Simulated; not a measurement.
# In6Pt4, HSE06: a self-consistent calculation at fixed positions

Program: an electronic-structure code (development build), plane waves with its own PAW datasets. The cell is a known structure type with other elements put in, then strained and with its atoms displaced. It was generated, and needn't be a real material.

## Input

Lengths are in Å, energies in eV and positions fractional. Keys for the starting density, mixing and convergence are left out.

```yaml
crystal:
  lattice:
    - [2.173078, 3.893546, 0.071325]
    - [-2.097127, 3.849696, 0.117211]
    - [-0.137213, 0.3255, 13.256269]
  atoms:
    - { symbol: In, position: [0.957453, 0.032641, 0.248967] }
    - { symbol: In, position: [0.01849, 0.971009, 0.743535] }
    - { symbol: Pt, position: [0.293032, 0.30615, 0.14617] }
    - { symbol: Pt, position: [0.707509, 0.661464, 0.647301] }
    - { symbol: Pt, position: [0.332348, 0.318197, 0.35827] }
    - { symbol: Pt, position: [0.70515, 0.668466, 0.85483] }
    - { symbol: In, position: [0.341343, 0.352726, 0.912345] }
    - { symbol: In, position: [0.637868, 0.71326, 0.418087] }
    - { symbol: In, position: [0.355323, 0.318007, 0.572394] }
    - { symbol: In, position: [0.625212, 0.69092, 0.06817] }
kpoints:
  mp_grid: { grid: [3, 3, 1], shift: [0, 0, 0] }
magnetization:
  spin_polarized: false
scf:
  occupations: { method: fermi_dirac }
hamiltonian:
  pseudopotentials: { kind: paw }
  xc: hse06
basis:
  ecutwfc: 420
```

## Result

The hybrid ran on the mesh above. Its free energy and density were then corrected to a 5×5×2 mesh, by adding the change that a PBE run showed between the two meshes.

- Free energy: -83715.4391 eV per cell, -8371.5439 eV per atom (its zero depends on the PAW datasets)
- Valence electrons: 150
- k-points at the start of the run: 5
- Spin: not polarised

Electrons near each atom are the smooth valence density's integral over a sphere (radii in Å: In 1.40, Pt 1.40). The spheres may overlap, only waves up to 11 Å⁻¹ are summed, and the values aren't ionic charges.

| Atom | Electrons |
|---|---|
| In 1 | 11.44 |
| In 2 | 11.45 |
| Pt 3 | 17.09 |
| Pt 4 | 17.13 |
| Pt 5 | 17.21 |
| Pt 6 | 17.16 |
| In 7 | 11.56 |
| In 8 | 11.64 |
| In 9 | 11.53 |
| In 10 | 11.51 |

Long-wave Fourier components of the smooth valence density, as its integral over the cell times exp(-iG·r), in electrons:

| h k l | d, Å | Re | Im |
|---|---|---|---|
| 0 0 1 | 13.242 | -0.71 | 0.99 |
| 0 0 2 | 6.621 | -13.4 | 1.56 |
| 0 0 3 | 4.414 | 0.41 | -0.87 |
| 1 1 0 | 3.868 | -35.1 | 1.43 |
| 1 0 0 | 3.771 | -21.9 | 1.13 |
| 1 1 1 | 3.763 | 14.5 | -2.45 |
| 0 1 0 | 3.705 | -19.6 | -0.14 |
| 1 1 -1 | 3.664 | -13.8 | -3.81 |
| 1 0 1 | 3.631 | -20.1 | 2.34 |
| 1 0 -1 | 3.622 | 23.2 | -3.45 |
| 0 1 1 | 3.608 | -26.1 | -3.27 |
| 0 1 -1 | 3.529 | 22.2 | 6.08 |
| 1 1 2 | 3.413 | -20.7 | -0.45 |
| 0 0 4 | 3.311 | -37.3 | 1.12 |

This state isn't known to be the ground state.
